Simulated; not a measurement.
# Nb4Ni4Ge4, r2SCAN: a self-consistent calculation at fixed positions

Program: an electronic-structure code (development build), plane waves with its own PAW datasets. The cell is strained, with displaced atoms. It was generated, and needn't be a real material.

## Input

Lengths are in Å, energies in eV and positions fractional. Keys for the starting density, mixing and convergence are left out.

```yaml
crystal:
  lattice:
    - [6.279191, 0.002655, 0.011328]
    - [0.001585, 3.758884, 0.001082]
    - [0.012955, 0.002073, 7.173759]
  atoms:
    - { symbol: Nb, position: [0.031851, 0.298734, 0.66327] }
    - { symbol: Nb, position: [0.502823, 0.678013, 0.157169] }
    - { symbol: Nb, position: [0.486981, 0.221706, 0.770941] }
    - { symbol: Nb, position: [0.012477, 0.746125, 0.321538] }
    - { symbol: Ni, position: [0.123674, 0.205054, 0.007067] }
    - { symbol: Ni, position: [0.351862, 0.692323, 0.569654] }
    - { symbol: Ni, position: [0.660727, 0.181252, 0.438269] }
    - { symbol: Ni, position: [0.885691, 0.776847, 0.940681] }
    - { symbol: Ge, position: [0.218848, 0.289881, 0.400608] }
    - { symbol: Ge, position: [0.222597, 0.779696, 0.904485] }
    - { symbol: Ge, position: [0.801874, 0.260166, 0.139252] }
    - { symbol: Ge, position: [0.725295, 0.793656, 0.64983] }
kpoints:
  mp_grid: { grid: [3, 5, 3], shift: [0.5, 0.5, 0.0] }
magnetization:
  spin_polarized: false
scf:
  occupations: { method: gaussian, width: 0.0477 }
  lower_state_search: "off"
hamiltonian:
  pseudopotentials: { kind: paw }
  xc: r2scan
basis:
  ecutwfc: 500
```

## Result

- Free energy: -58845.0961 eV per cell, -4903.7580 eV per atom (its zero depends on the PAW datasets)
- Energy extrapolated to zero smearing: -58845.0917 eV per cell
- Valence electrons: 180
- k-points at the start of the run: 23
- Spin: not polarised

Electrons near each atom are the smooth valence density's integral over a sphere (radii in Å: Nb 1.40, Ni 1.38, Ge 1.40). The spheres may overlap, only waves up to 11 Å⁻¹ are summed, and the values aren't ionic charges.

| Atom | Electrons |
|---|---|
| Nb 1 | 11.69 |
| Nb 2 | 11.22 |
| Nb 3 | 11.54 |
| Nb 4 | 11.63 |
| Ni 5 | 18.79 |
| Ni 6 | 18.34 |
| Ni 7 | 17.98 |
| Ni 8 | 18.34 |
| Ge 9 | 14.12 |
| Ge 10 | 14.50 |
| Ge 11 | 13.67 |
| Ge 12 | 13.75 |

Long-wave Fourier components of the smooth valence density, as the integral over the cell of the density times exp(-iG·r), in electrons:

| h k l | d, Å | Re | Im |
|---|---|---|---|
| 0 0 1 | 7.174 | -0.57 | 7.79 |
| 1 0 0 | 6.279 | 12.2 | -4.13 |
| 1 0 1 | 4.733 | 33.5 | -4.52 |
| 1 0 -1 | 4.716 | 19.4 | 2.73 |
| 0 1 0 | 3.759 | 4.29 | 0.19 |
| 0 0 2 | 3.587 | 27.9 | 0.98 |
| 0 1 1 | 3.330 | -11.2 | 10.5 |
| 0 1 -1 | 3.329 | 24.2 | 2.64 |
| 1 1 0 | 3.226 | 4.53 | 6.73 |
| 1 -1 0 | 3.224 | 1.84 | 14.9 |
| 2 0 0 | 3.140 | -16.3 | -6.57 |
| 1 0 2 | 3.119 | 22.7 | 1.74 |
| 1 0 -2 | 3.110 | -2.37 | -24.8 |
| 1 1 1 | 2.945 | -4.31 | -24.5 |

This state isn't known to be the ground state. Spin polarisation was switched off, and a magnetic state may lie much lower.
